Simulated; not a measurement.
# Se4TlZnIn2, BLYP with spin-orbit coupling: a self-consistent calculation at fixed positions

Program: an electronic-structure code (development build), plane waves with its own PAW datasets. The cell is a crystal's, with a point defect. It was generated, and needn't be a real material.

## Input

Lengths are in Å, energies in eV and positions fractional. Keys for the starting density, mixing and convergence are left out.

```yaml
crystal:
  lattice:
    - [3.90376, -0.070737, 0.068591]
    - [-2.01314, 3.323604, -0.074403]
    - [0.266483, -0.179928, 15.389479]
  atoms:
    - { symbol: Se, position: [0.343448, 0.658528, 0.589513] }
    - { symbol: Se, position: [0.659887, 0.351101, 0.093703] }
    - { symbol: Se, position: [0.32365, 0.684732, 0.903374] }
    - { symbol: Se, position: [0.69415, 0.295706, 0.402802] }
    - { symbol: Tl, position: [0.295239, 0.65313, 0.258472] }
    - { symbol: Zn, position: [0.654823, 0.328914, 0.749626] }
    - { symbol: In, position: [0.997152, 0.99057, 0.002062] }
    - { symbol: In, position: [0.03297, 0.00678, 0.49857] }
kpoints:
  mp_grid: { grid: [5, 6, 2], shift: [0.5, 0.5, 0.5] }
magnetization:
  noncollinear: true
  spin_orbit: true
scf:
  occupations: { method: fermi_dirac }
hamiltonian:
  pseudopotentials: { kind: paw_fr }
  xc: blyp
basis:
  ecutwfc: 420
```

## Result

- Free energy: -47990.9485 eV per cell, -5998.8686 eV per atom (its zero depends on the PAW datasets)
- Energy extrapolated to zero smearing: -47990.9033 eV per cell
- Valence electrons: 115
- k-points at the start of the run: 30
- Spin: spinor wavefunctions, with every site's spin moment under 0.01 μB

Electrons near each atom are the smooth valence density's integral over a sphere (radii in Å: Se 1.40, Tl 1.40, Zn 1.40, In 1.40). The spheres may overlap, only waves up to 11 Å⁻¹ are summed, and the values aren't ionic charges.

| Atom | Electrons |
|---|---|
| Se 1 | 15.11 |
| Se 2 | 15.15 |
| Se 3 | 15.06 |
| Se 4 | 15.18 |
| Tl 5 | 11.22 |
| Zn 6 | 10.79 |
| In 7 | 11.60 |
| In 8 | 11.63 |

Long-wave Fourier components of the smooth valence density, as its integral over the cell times exp(-iG·r), in electrons:

| h k l | d, Å | Re | Im |
|---|---|---|---|
| 0 0 1 | 15.379 | -0.88 | -1.47 |
| 0 0 2 | 7.690 | 23.3 | 1.84 |
| 0 0 3 | 5.126 | 0.72 | -0.83 |
| 0 0 4 | 3.845 | 0.05 | -4.21 |
| 1 -1 0 | 3.408 | -18.5 | -1.77 |
| 1 -1 1 | 3.357 | -4.68 | -2.83 |
| 1 0 0 | 3.302 | -12.8 | -0.83 |
| 1 -1 -1 | 3.299 | 9.26 | -5.83 |
| 0 1 0 | 3.286 | -13.4 | -1.54 |
| 1 0 1 | 3.240 | 7.67 | -2.57 |
| 0 1 -1 | 3.229 | 7.48 | 2.66 |
| 1 0 -1 | 3.217 | -8.48 | 4.63 |
| 0 1 1 | 3.199 | -9.92 | 1.93 |
| 1 -1 2 | 3.165 | 12.3 | -6.52 |

This state isn't known to be the ground state.
